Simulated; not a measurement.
# Ti4Ga2, a composed functional: a self-consistent calculation at fixed positions

Program: an electronic-structure code (development build), plane waves with its own PAW datasets. The cell is strained, with displaced atoms. It was generated, and needn't be a real material.

## Input

Lengths are in Å, energies in eV and positions fractional. Keys for the starting density, mixing and convergence are left out.

```yaml
crystal:
  lattice:
    - [2.313469, 4.022361, 0.006127]
    - [-2.227542, 3.972751, -0.016269]
    - [0.027312, -0.00714, 5.496106]
  atoms:
    - { symbol: Ti, position: [0.308013, 0.339873, 0.729029] }
    - { symbol: Ti, position: [0.637948, 0.658704, 0.232682] }
    - { symbol: Ti, position: [0.975203, 0.992654, 0.00457] }
    - { symbol: Ti, position: [0.998483, 0.976084, 0.530111] }
    - { symbol: Ga, position: [0.326132, 0.397961, 0.25259] }
    - { symbol: Ga, position: [0.672737, 0.688468, 0.749022] }
kpoints:
  mp_grid: { grid: [3, 3, 2], shift: [0, 0, 0] }
magnetization:
  spin_polarized: false
scf:
  occupations: { method: fermi_dirac }
hamiltonian:
  pseudopotentials: { kind: paw }
  xc: { exchange: pbesol, correlation: pbesol, exx: { coeff: 0.403 } }
basis:
  ecutwfc: 420
```

## Result

The hybrid ran on the mesh above. Its free energy and density were then corrected to a 5×5×4 mesh, by adding the change that a PBEsol run showed between the two meshes.

- Free energy: -17466.8761 eV per cell, -2911.1460 eV per atom (its zero depends on the PAW datasets)
- Valence electrons: 74
- k-points at the start of the run: 10
- Spin: not polarised

Electrons near each atom are the smooth valence density's integral over a sphere (radii in Å: Ti 1.40, Ga 1.40). The spheres may overlap, only waves up to 11 Å⁻¹ are summed, and the values aren't ionic charges.

| Atom | Electrons |
|---|---|
| Ti 1 | 10.88 |
| Ti 2 | 10.85 |
| Ti 3 | 10.82 |
| Ti 4 | 10.85 |
| Ga 5 | 12.42 |
| Ga 6 | 12.35 |

Long-wave Fourier components of the smooth valence density, as its integral over the cell times exp(-iG·r), in electrons:

| h k l | d, Å | Re | Im |
|---|---|---|---|
| 0 0 1 | 5.496 | -0.31 | 1.60 |
| 1 1 0 | 3.997 | 1.08 | 4.15 |
| 1 0 0 | 3.985 | -1.02 | -0.10 |
| 0 1 0 | 3.912 | -4.32 | 5.14 |
| 1 0 1 | 3.237 | -4.00 | 6.22 |
| 1 1 -1 | 3.237 | -2.65 | 4.40 |
| 1 1 1 | 3.228 | 3.65 | -7.11 |
| 1 0 -1 | 3.215 | 3.92 | -0.61 |
| 0 1 -1 | 3.202 | 2.38 | -4.53 |
| 0 1 1 | 3.172 | -1.52 | 6.08 |
| 0 0 2 | 2.748 | -17.6 | -5.88 |
| 2 1 0 | 2.320 | 36.0 | 2.59 |
| 1 2 0 | 2.277 | 33.9 | -2.69 |
| 1 0 2 | 2.270 | 22.9 | 0.63 |

This state isn't known to be the ground state.
